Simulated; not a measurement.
# Rb2Nd2O4, PBE: a self-consistent calculation at fixed positions

Program: an electronic-structure code (development build), plane waves with its own PAW datasets. The cell is a known structure type with other elements put in, at an estimated volume. It was generated, and needn't be a real material.

## Input

Lengths are in Å, energies in eV and positions fractional. Keys for the starting density, mixing and convergence are left out.

```yaml
crystal:
  lattice:
    - [1.95637342, 3.38854121, 0.0]
    - [5.86912027, -3.38854121, 0.0]
    - [-1.95637342, 1.12950969, 7.04495183]
  atoms:
    - { symbol: Rb, position: [0.0, 0.0, 0.0] }
    - { symbol: Rb, position: [0.5, 0.5, 0.0] }
    - { symbol: Nd, position: [0.0, 0.5, 0.5], spin: 3, spin_axis: [-0.26444, 0.15267, 0.95224] }
    - { symbol: Nd, position: [0.5, 0.0, 0.5], spin: 3, spin_axis: [-0.26444, 0.15267, 0.95224] }
    - { symbol: O, position: [0.0, 0.1091, 0.3273] }
    - { symbol: O, position: [0.5, 0.6091, 0.3273] }
    - { symbol: O, position: [0.0, 0.8909, 0.6727] }
    - { symbol: O, position: [0.5, 0.3909, 0.6727] }
kpoints:
  mp_grid: { grid: [5, 3, 3], shift: [0.0, 0.0, 0.0] }
magnetization:
  noncollinear: true
  spin_orbit: false
scf:
  occupations: { method: fermi_dirac }
hamiltonian:
  pseudopotentials: { kind: paw }
  xc: pbe
basis:
  ecutwfc: 420
```

## Result

- Free energy: -23473.0782 eV per cell, -2934.1348 eV per atom (its zero depends on the PAW datasets)
- Energy extrapolated to zero smearing: -23473.0353 eV per cell
- Valence electrons: 70
- k-points at the start of the run: 15
- Spin: spinor wavefunctions
- Total spin moment of the cell: about (-1.6, 0.9, 5.7) μB

Electrons near each atom are the smooth valence density's integral over a sphere (radii in Å: Rb 1.40, Nd 1.40, O 0.95). The spheres may overlap, only waves up to 11 Å⁻¹ are summed, and the values aren't ionic charges. The spin moments are the program's own, under a smooth weight round each atom that overlaps its neighbours', so an atom can show some of a neighbour's spin and they needn't add up to the total.

| Atom | Electrons | Spin moment (x, y, z), μB |
|---|---|---|
| Rb 1 | 7.64 | 0.00, 0.00, 0.00 |
| Rb 2 | 7.64 | 0.00, 0.00, 0.00 |
| Nd 3 | 11.39 | -0.76, 0.44, 2.73 |
| Nd 4 | 11.39 | -0.76, 0.44, 2.73 |
| O 5 | 5.59 | 0.01, -0.01, -0.04 |
| O 6 | 5.59 | 0.01, -0.01, -0.04 |
| O 7 | 5.59 | 0.01, -0.01, -0.04 |
| O 8 | 5.59 | 0.01, -0.01, -0.04 |

Long-wave Fourier components of the smooth valence density, as its integral over the cell times exp(-iG·r), in electrons:

| h k l | d, Å | Re | Im |
|---|---|---|---|
| 0 0 1 | 7.045 | -19.7 | 0.00 |
| 0 0 2 | 3.522 | 14.1 | 0.00 |
| 1 1 0 | 3.346 | 10.1 | 0.00 |
| 1 -1 0 | 3.346 | 10.1 | 0.00 |
| 0 2 -1 | 3.346 | 10.1 | 0.00 |
| 1 1 -1 | 3.227 | 27.4 | 0.00 |
| 1 -1 1 | 3.227 | 27.4 | 0.00 |
| 0 2 0 | 3.227 | 27.4 | 0.00 |
| 1 1 1 | 2.852 | 4.05 | 0.00 |
| 1 -1 -1 | 2.852 | 4.05 | 0.00 |
| 0 2 -2 | 2.852 | 4.05 | 0.00 |
| 0 2 1 | 2.644 | -20.1 | 0.00 |
| 1 1 -2 | 2.644 | -20.1 | 0.00 |
| 1 -1 2 | 2.644 | -20.1 | 0.00 |

A later search on this cell and these settings reached a state 4.4 meV per atom lower, so the state above isn't the ground state. An open f shell has many self-consistent states, and a run often ends in a higher one.
